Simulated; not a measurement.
# Cs2MoCl6Sm, r2SCAN: a self-consistent calculation at fixed positions

Program: an electronic-structure code (development build), plane waves with its own PAW datasets. The cell is a known structure type with other elements put in, at an estimated volume. It was generated, and needn't be a real material.

## Input

Lengths are in Å, energies in eV and positions fractional. Keys for the starting density, mixing and convergence are left out.

```yaml
crystal:
  lattice:
    - [0.0, 5.31160862, 5.31160862]
    - [5.31160862, 0.0, 5.31160862]
    - [5.31160862, 5.31160862, 0.0]
  atoms:
    - { symbol: Cs, position: [0.75, 0.75, 0.75] }
    - { symbol: Cs, position: [0.25, 0.25, 0.25] }
    - { symbol: Mo, position: [0.5, 0.5, 0.5], spin: 2.0 }
    - { symbol: Cl, position: [0.26496, 0.73504, 0.73504] }
    - { symbol: Cl, position: [0.73504, 0.26496, 0.73504] }
    - { symbol: Cl, position: [0.73504, 0.26496, 0.26496] }
    - { symbol: Cl, position: [0.26496, 0.73504, 0.26496] }
    - { symbol: Cl, position: [0.73504, 0.73504, 0.26496] }
    - { symbol: Cl, position: [0.26496, 0.26496, 0.73504] }
    - { symbol: Sm, position: [0.0, 0.0, 0.0], spin: -5.0 }
kpoints:
  mp_grid: { grid: [3, 3, 3], shift: [0.0, 0.0, 0.0] }
magnetization:
  spin_polarized: true
scf:
  occupations: { method: fermi_dirac }
hamiltonian:
  pseudopotentials: { kind: paw }
  xc: r2scan
basis:
  ecutwfc: 500
```

## Result

- Free energy: -31118.0010 eV per cell, -3111.8001 eV per atom (its zero depends on the PAW datasets)
- Energy extrapolated to zero smearing: -31117.9525 eV per cell
- Valence electrons: 90
- k-points at the start of the run: 14 (the crystal's symmetry wasn't imposed)
- Spin: collinear
- Total spin moment of the cell: about -4.0 μB

Electrons near each atom are the smooth valence density's integral over a sphere (radii in Å: Cs 1.40, Mo 1.40, Cl 1.28, Sm 1.40). The spheres may overlap, only waves up to 11 Å⁻¹ are summed, and the values aren't ionic charges. The spin moments are the program's own, from other spheres that don't overlap.

| Atom | Electrons | Spin moment, μB |
|---|---|---|
| Cs 1 | 6.67 | 0.00 |
| Cs 2 | 6.67 | 0.00 |
| Mo 3 | 12.51 | 1.34 |
| Cl 4 | 6.29 | 0.02 |
| Cl 5 | 6.29 | 0.02 |
| Cl 6 | 6.29 | 0.02 |
| Cl 7 | 6.29 | 0.02 |
| Cl 8 | 6.29 | 0.02 |
| Cl 9 | 6.29 | 0.02 |
| Sm 10 | 13.78 | -5.77 |

Long-wave Fourier components of the smooth valence density, as its integral over the cell times exp(-iG·r), in electrons:

| h k l | d, Å | Re | Im |
|---|---|---|---|
| 0 0 1 | 6.133 | -1.94 | 0.00 |
| 0 1 0 | 6.133 | -1.92 | 0.00 |
| 1 0 0 | 6.133 | -1.94 | 0.00 |
| 1 1 1 | 6.133 | -1.94 | 0.00 |
| 0 1 1 | 5.312 | 23.4 | 0.00 |
| 1 0 1 | 5.312 | 23.4 | 0.00 |
| 1 1 0 | 5.312 | 23.4 | 0.00 |
| 1 2 1 | 3.756 | 19.5 | 0.00 |
| 2 1 1 | 3.756 | 19.6 | 0.00 |
| 0 1 -1 | 3.756 | 19.5 | 0.00 |
| 1 0 -1 | 3.756 | 19.6 | 0.00 |
| 1 1 2 | 3.756 | 19.6 | 0.00 |
| 1 -1 0 | 3.756 | 19.5 | 0.00 |
| 0 1 2 | 3.203 | 1.80 | 0.00 |

This state isn't known to be the ground state. An open f shell has many self-consistent states, and a run often ends in a higher one.
